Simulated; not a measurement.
# Bi4Cm4, r2SCAN: a self-consistent calculation at fixed positions

Program: an electronic-structure code (development build), plane waves with its own PAW datasets. The cell is strained, with displaced atoms. It was generated, and needn't be a real material.

## Input

Lengths are in Å, energies in eV and positions fractional. Keys for the starting density, mixing and convergence are left out.

```yaml
crystal:
  lattice:
    - [-3.313213, 6.342552, 3.263347]
    - [3.201192, -3.065608, 6.203338]
    - [3.185908, 3.096163, 0.02292]
  atoms:
    - { symbol: Bi, position: [0.017456, 0.006839, 0.967274] }
    - { symbol: Bi, position: [0.015833, 0.479361, 0.461279] }
    - { symbol: Bi, position: [0.481158, 0.716067, 0.754981] }
    - { symbol: Bi, position: [0.518732, 0.267988, 0.273145] }
    - { symbol: Cm, position: [0.275708, 0.357808, 0.904072], spin: 7.0 }
    - { symbol: Cm, position: [0.236586, 0.892835, 0.311882], spin: 7.0 }
    - { symbol: Cm, position: [0.785914, 0.119656, 0.575656], spin: 7.0 }
    - { symbol: Cm, position: [0.750938, 0.66624, 0.107405], spin: 7.0 }
kpoints:
  mp_grid: { grid: [3, 3, 4], shift: [0.0, 0.0, 0.0] }
magnetization:
  spin_polarized: true
scf:
  occupations: { method: fermi_dirac }
hamiltonian:
  pseudopotentials: { kind: paw }
  xc: r2scan
basis:
  ecutwfc: 500
```

## Result

- Free energy: -114447.5093 eV per cell, -14305.9387 eV per atom (its zero depends on the PAW datasets)
- Energy extrapolated to zero smearing: -114447.4888 eV per cell
- Valence electrons: 132
- k-points at the start of the run: 19
- Spin: collinear
- Total spin moment of the cell: about 28.0 μB

Electrons near each atom are the smooth valence density's integral over a sphere (radii in Å: Bi 1.40, Cm 1.40). The spheres may overlap, only waves up to 11 Å⁻¹ are summed, and the values aren't ionic charges. The spin moments are the program's own, from other spheres that don't overlap.

| Atom | Electrons | Spin moment, μB |
|---|---|---|
| Bi 1 | 13.31 | -0.07 |
| Bi 2 | 13.09 | -0.11 |
| Bi 3 | 13.15 | -0.09 |
| Bi 4 | 13.12 | -0.11 |
| Cm 5 | 15.42 | 6.74 |
| Cm 6 | 15.33 | 6.76 |
| Cm 7 | 15.33 | 6.83 |
| Cm 8 | 15.30 | 6.84 |

Long-wave Fourier components of the smooth valence density, as its integral over the cell times exp(-iG·r), in electrons:

| h k l | d, Å | Re | Im |
|---|---|---|---|
| 0 1 0 | 7.502 | 1.75 | -2.15 |
| 1 0 0 | 7.471 | 2.43 | -2.97 |
| 1 -1 0 | 5.833 | 11.3 | 2.26 |
| 1 1 0 | 4.881 | 6.01 | -0.68 |
| 0 0 1 | 4.276 | 3.14 | -6.95 |
| 1 0 1 | 4.237 | -3.08 | -8.35 |
| 0 1 1 | 3.835 | -0.13 | 5.68 |
| 0 2 0 | 3.751 | -4.13 | 0.84 |
| 1 -1 1 | 3.736 | 3.41 | 1.85 |
| 2 0 0 | 3.736 | -5.95 | 2.85 |
| 1 1 1 | 3.644 | -7.03 | 1.40 |
| 1 -2 0 | 3.618 | -4.70 | -7.00 |
| 2 -1 0 | 3.607 | -9.20 | 2.51 |
| 0 1 -1 | 3.606 | -4.40 | 8.59 |

This state isn't known to be the ground state. An open f shell has many self-consistent states, and a run often ends in a higher one.
